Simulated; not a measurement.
# Cu6Ni2Se8, r2SCAN: a self-consistent calculation at fixed positions

Program: an electronic-structure code (development build), plane waves with its own PAW datasets. The cell is a known structure type with other elements put in, at an estimated volume. It was generated, and needn't be a real material.

## Input

Lengths are in Å, energies in eV and positions fractional. Keys for the starting density, mixing and convergence are left out.

```yaml
crystal:
  lattice:
    - [7.516822, 0.0, 0.0]
    - [0.0, 6.530864, 0.0]
    - [0.0, 0.0, 6.244194]
  atoms:
    - { symbol: Cu, position: [0.0, 0.1533, 0.5005] }
    - { symbol: Cu, position: [0.5, 0.8467, 0.0005] }
    - { symbol: Cu, position: [0.2478, 0.3258, 0.9919] }
    - { symbol: Cu, position: [0.2522, 0.6742, 0.4919] }
    - { symbol: Cu, position: [0.7522, 0.3258, 0.9919] }
    - { symbol: Cu, position: [0.7478, 0.6742, 0.4919] }
    - { symbol: Ni, position: [0.0, 0.8277, 0.0] }
    - { symbol: Ni, position: [0.5, 0.1723, 0.5] }
    - { symbol: Se, position: [0.0, 0.8225, 0.6411] }
    - { symbol: Se, position: [0.5, 0.1775, 0.1411] }
    - { symbol: Se, position: [0.0, 0.1474, 0.1255] }
    - { symbol: Se, position: [0.5, 0.8526, 0.6255] }
    - { symbol: Se, position: [0.2565, 0.3354, 0.6199] }
    - { symbol: Se, position: [0.2435, 0.6646, 0.1199] }
    - { symbol: Se, position: [0.7435, 0.3354, 0.6199] }
    - { symbol: Se, position: [0.7565, 0.6646, 0.1199] }
kpoints:
  mp_grid: { grid: [3, 3, 3], shift: [0.0, 0.5, 0.5] }
magnetization:
  spin_polarized: false
scf:
  occupations: { method: fermi_dirac }
  lower_state_search: "off"
hamiltonian:
  pseudopotentials: { kind: paw }
  xc: r2scan
total_charge: -1
basis:
  ecutwfc: 500
```

## Result

- Free energy: -95296.2573 eV per cell, -5956.0161 eV per atom (its zero depends on the PAW datasets)
- Energy extrapolated to zero smearing: -95296.0735 eV per cell
- Valence electrons: 279
- k-points at the start of the run: 8
- Spin: not polarised

Electrons near each atom are the smooth valence density's integral over a sphere (radii in Å: Cu 1.40, Ni 1.38, Se 1.40). The spheres may overlap, only waves up to 11 Å⁻¹ are summed, and the values aren't ionic charges.

| Atom | Electrons |
|---|---|
| Cu 1 | 18.79 |
| Cu 2 | 18.79 |
| Cu 3 | 18.87 |
| Cu 4 | 18.87 |
| Cu 5 | 18.87 |
| Cu 6 | 18.87 |
| Ni 7 | 18.12 |
| Ni 8 | 18.12 |
| Se 9 | 15.33 |
| Se 10 | 15.33 |
| Se 11 | 15.31 |
| Se 12 | 15.31 |
| Se 13 | 15.28 |
| Se 14 | 15.28 |
| Se 15 | 15.28 |
| Se 16 | 15.28 |

Long-wave Fourier components of the smooth valence density, as its integral over the cell times exp(-iG·r), in electrons:

| h k l | d, Å | Re | Im |
|---|---|---|---|
| 0 1 0 | 6.531 | 4.00 | 0.00 |
| 1 1 0 | 4.930 | 0.00 | 4.15 |
| 1 -1 0 | 4.930 | 0.00 | -4.15 |
| 1 0 1 | 4.803 | 2.54 | 0.41 |
| 1 0 -1 | 4.803 | 2.54 | -0.41 |
| 0 1 1 | 4.513 | 0.79 | -0.84 |
| 0 1 -1 | 4.513 | -0.79 | -0.84 |
| 1 1 1 | 3.869 | -1.71 | -1.37 |
| 1 1 -1 | 3.869 | -1.71 | 1.37 |
| 1 -1 1 | 3.869 | -1.71 | -1.37 |
| 1 -1 -1 | 3.869 | -1.71 | 1.37 |
| 2 0 0 | 3.758 | -1.79 | 0.00 |
| 0 2 0 | 3.265 | -104 | 0.00 |
| 2 1 0 | 3.257 | 105 | 0.00 |

This state isn't known to be the ground state.
